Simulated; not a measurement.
# F2Lu2Se2, PBE: a self-consistent calculation at fixed positions

Program: an electronic-structure code (development build), plane waves with its own PAW datasets. The cell is a known structure type with other elements put in, at an estimated volume. It was generated, and needn't be a real material.

## Input

Lengths are in Å, energies in eV and positions fractional. Keys for the starting density, mixing and convergence are left out.

```yaml
crystal:
  lattice:
    - [3.936749, 0.0, 0.0]
    - [0.0, 3.936749, 0.0]
    - [0.0, 0.0, 6.79191]
  atoms:
    - { symbol: F, position: [0.75, 0.25, 0.0] }
    - { symbol: F, position: [0.25, 0.75, 0.0] }
    - { symbol: Lu, position: [0.25, 0.25, 0.2305] }
    - { symbol: Lu, position: [0.75, 0.75, 0.7695] }
    - { symbol: Se, position: [0.25, 0.25, 0.648] }
    - { symbol: Se, position: [0.75, 0.75, 0.352] }
kpoints:
  mp_grid: { grid: [5, 5, 3], shift: [0.5, 0.5, 0.5] }
magnetization:
  spin_polarized: false
scf:
  occupations: { method: fermi_dirac }
  lower_state_search: "off"
hamiltonian:
  pseudopotentials: { kind: paw }
  xc: pbe
basis:
  ecutwfc: 420
```

## Result

- Free energy: -42030.2449 eV per cell, -7005.0408 eV per atom (its zero depends on the PAW datasets)
- Energy extrapolated to zero smearing: -42030.2449 eV per cell
- Valence electrons: 96
- k-points at the start of the run: 12
- Spin: not polarised

Electrons near each atom are the smooth valence density's integral over a sphere (radii in Å: F 0.96, Lu 1.40, Se 1.40). The spheres may overlap, only waves up to 11 Å⁻¹ are summed, and the values aren't ionic charges.

| Atom | Electrons |
|---|---|
| F 1 | 6.70 |
| F 2 | 6.70 |
| Lu 3 | 22.70 |
| Lu 4 | 22.70 |
| Se 5 | 15.19 |
| Se 6 | 15.19 |

Long-wave Fourier components of the smooth valence density, as the integral over the cell of the density times exp(-iG·r), in electrons:

| h k l | d, Å | Re | Im |
|---|---|---|---|
| 0 0 1 | 6.792 | 1.22 | 0.00 |
| 0 1 1 | 3.406 | -17.4 | 0.00 |
| 0 1 -1 | 3.406 | 17.4 | 0.00 |
| 1 0 1 | 3.406 | -17.4 | 0.00 |
| 1 0 -1 | 3.406 | 17.4 | 0.00 |
| 0 0 2 | 3.396 | -30.7 | 0.00 |
| 1 1 0 | 2.784 | -43.1 | 0.00 |
| 1 -1 0 | 2.784 | 43.1 | 0.00 |
| 1 1 1 | 2.576 | 17.9 | 0.00 |
| 1 1 -1 | 2.576 | 17.9 | 0.00 |
| 1 -1 1 | 2.576 | -17.9 | 0.00 |
| 1 -1 -1 | 2.576 | -17.9 | 0.00 |
| 0 1 2 | 2.571 | -26.2 | 0.00 |
| 0 1 -2 | 2.571 | 26.2 | 0.00 |

This state isn't known to be the ground state.
